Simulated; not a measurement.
# FeAg2S4, PBEsol with spin-orbit coupling: a self-consistent calculation at fixed positions

Program: an electronic-structure code (development build), plane waves with its own PAW datasets. The cell is a crystal's, with a point defect. It was generated, and needn't be a real material.

## Input

Lengths are in Å, energies in eV and positions fractional. Keys for the starting density, mixing and convergence are left out.

```yaml
crystal:
  lattice:
    - [0.247884, 5.670749, 0.073197]
    - [5.809639, 0.247884, -0.107011]
    - [3.130925, 2.889435, -5.550596]
  atoms:
    - { symbol: Fe, position: [0.017268, 0.016827, 0.987344] }
    - { symbol: Ag, position: [0.238485, 0.733893, 0.5053] }
    - { symbol: Ag, position: [0.753724, 0.268277, 0.48508] }
    - { symbol: S, position: [0.379654, 0.376444, 0.719274] }
    - { symbol: S, position: [0.649107, 0.113846, 0.272335] }
    - { symbol: S, position: [0.869702, 0.844293, 0.751286] }
    - { symbol: S, position: [0.084574, 0.63406, 0.267505] }
kpoints:
  mp_grid: { grid: [4, 4, 3], shift: [0.5, 0.0, 0.5] }
magnetization:
  noncollinear: true
  spin_orbit: true
scf:
  occupations: { method: fermi_dirac }
hamiltonian:
  pseudopotentials: { kind: paw_fr }
  xc: pbesol
basis:
  ecutwfc: 420
```

## Result

- Free energy: -23034.2715 eV per cell, -3290.6102 eV per atom (its zero depends on the PAW datasets)
- Energy extrapolated to zero smearing: -23034.1220 eV per cell
- Valence electrons: 78
- k-points at the start of the run: 24
- Spin: spinor wavefunctions, with every site's spin moment under 0.01 μB

Electrons near each atom are the smooth valence density's integral over a sphere (radii in Å: Fe 1.40, Ag 1.40, S 1.32). The spheres may overlap, only waves up to 11 Å⁻¹ are summed, and the values aren't ionic charges.

| Atom | Electrons |
|---|---|
| Fe 1 | 15.23 |
| Ag 2 | 18.22 |
| Ag 3 | 18.25 |
| S 4 | 5.34 |
| S 5 | 5.13 |
| S 6 | 5.11 |
| S 7 | 5.23 |

Long-wave Fourier components of the smooth valence density, as its integral over the cell times exp(-iG·r), in electrons:

| h k l | d, Å | Re | Im |
|---|---|---|---|
| 0 0 1 | 5.529 | -20.8 | 0.12 |
| 0 1 1 | 5.213 | 15.6 | -0.69 |
| 1 0 0 | 5.092 | 16.3 | 0.10 |
| 0 1 0 | 5.050 | 10.0 | -0.42 |
| 1 0 1 | 4.978 | 15.9 | -1.35 |
| 1 1 1 | 4.233 | -17.0 | -5.22 |
| 1 -1 0 | 3.880 | -16.0 | -1.93 |
| 1 1 2 | 3.373 | 39.5 | -10.4 |
| 1 1 0 | 3.349 | 37.5 | 9.92 |
| 1 -1 -1 | 3.245 | 38.1 | -12.1 |
| 0 1 2 | 3.165 | 11.4 | 0.79 |
| 1 0 -1 | 3.128 | 8.09 | -1.07 |
| 1 -1 1 | 3.111 | 37.4 | 12.9 |
| 0 1 -1 | 3.057 | 15.9 | -1.26 |

A later search on this cell and these settings reached a state 134 meV per atom lower, so the state above isn't the ground state.
